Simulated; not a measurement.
# S5Pt2Na5, a composed functional: a self-consistent calculation at fixed positions

Program: an electronic-structure code (development build), plane waves with its own PAW datasets. The cell is a known structure type with other elements put in, at an estimated volume. It was generated, and needn't be a real material.

## Input

Lengths are in Å, energies in eV and positions fractional. Keys for the starting density, mixing and convergence are left out.

```yaml
crystal:
  lattice:
    - [0.0, 0.0, 6.296037]
    - [4.629439, -4.629439, 3.148019]
    - [4.629439, 4.629439, -3.148019]
  atoms:
    - { symbol: S, position: [0.0, 0.3101, 0.3101] }
    - { symbol: S, position: [0.3101, 0.6899, 0.3101] }
    - { symbol: S, position: [0.0, 0.6899, 0.6899] }
    - { symbol: S, position: [0.6899, 0.3101, 0.6899] }
    - { symbol: Pt, position: [0.733, 0.5, 0.5] }
    - { symbol: Pt, position: [0.233, 0.5, 0.5] }
    - { symbol: S, position: [0.506, 0.0, 0.0] }
    - { symbol: Na, position: [0.971, 0.0, 0.0] }
    - { symbol: Na, position: [0.5203, 0.0, 0.4166] }
    - { symbol: Na, position: [0.5203, 0.5834, 0.0] }
    - { symbol: Na, position: [0.1037, 0.0, 0.5834] }
    - { symbol: Na, position: [0.1037, 0.4166, 0.0] }
kpoints:
  mp_grid: { grid: [4, 3, 3], shift: [0.0, 0.0, 0.0] }
magnetization:
  spin_polarized: false
scf:
  occupations: { method: tetrahedron }
  lower_state_search: "off"
hamiltonian:
  pseudopotentials: { kind: paw }
  xc: { exchange: r2scan, correlation: pbe }
basis:
  ecutwfc: 500
```

## Result

- Free energy: -37050.5456 eV per cell, -3087.5455 eV per atom (its zero depends on the PAW datasets)
- Valence electrons: 111
- k-points at the start of the run: 14
- Spin: not polarised

Electrons near each atom are the smooth valence density's integral over a sphere (radii in Å: S 1.32, Pt 1.40, Na 1.40). The spheres may overlap, only waves up to 11 Å⁻¹ are summed, and the values aren't ionic charges.

| Atom | Electrons |
|---|---|
| S 1 | 5.47 |
| S 2 | 5.47 |
| S 3 | 5.47 |
| S 4 | 5.46 |
| Pt 5 | 17.10 |
| Pt 6 | 17.10 |
| S 7 | 5.19 |
| Na 8 | 8.23 |
| Na 9 | 8.23 |
| Na 10 | 8.23 |
| Na 11 | 8.23 |
| Na 12 | 8.23 |

Long-wave Fourier components of the smooth valence density, as its integral over the cell times exp(-iG·r), in electrons:

| h k l | d, Å | Re | Im |
|---|---|---|---|
| 0 0 1 | 6.547 | -23.7 | 0.00 |
| 0 1 0 | 6.547 | -23.7 | 0.00 |
| 1 1 -1 | 5.206 | 5.54 | -5.90 |
| 1 0 0 | 5.206 | 5.54 | -5.90 |
| 1 0 -1 | 5.206 | 5.54 | -5.90 |
| 1 1 0 | 5.206 | 5.54 | -5.90 |
| 0 1 1 | 4.629 | 16.6 | 0.00 |
| 0 1 -1 | 4.629 | 16.6 | 0.00 |
| 1 0 1 | 3.460 | -1.26 | 7.20 |
| 1 0 -2 | 3.460 | -1.26 | 7.20 |
| 1 1 1 | 3.460 | -1.26 | 7.20 |
| 1 1 -2 | 3.460 | -1.26 | 7.20 |
| 1 2 0 | 3.460 | -1.26 | 7.20 |
| 1 2 -1 | 3.460 | -1.26 | 7.20 |

This state isn't known to be the ground state.
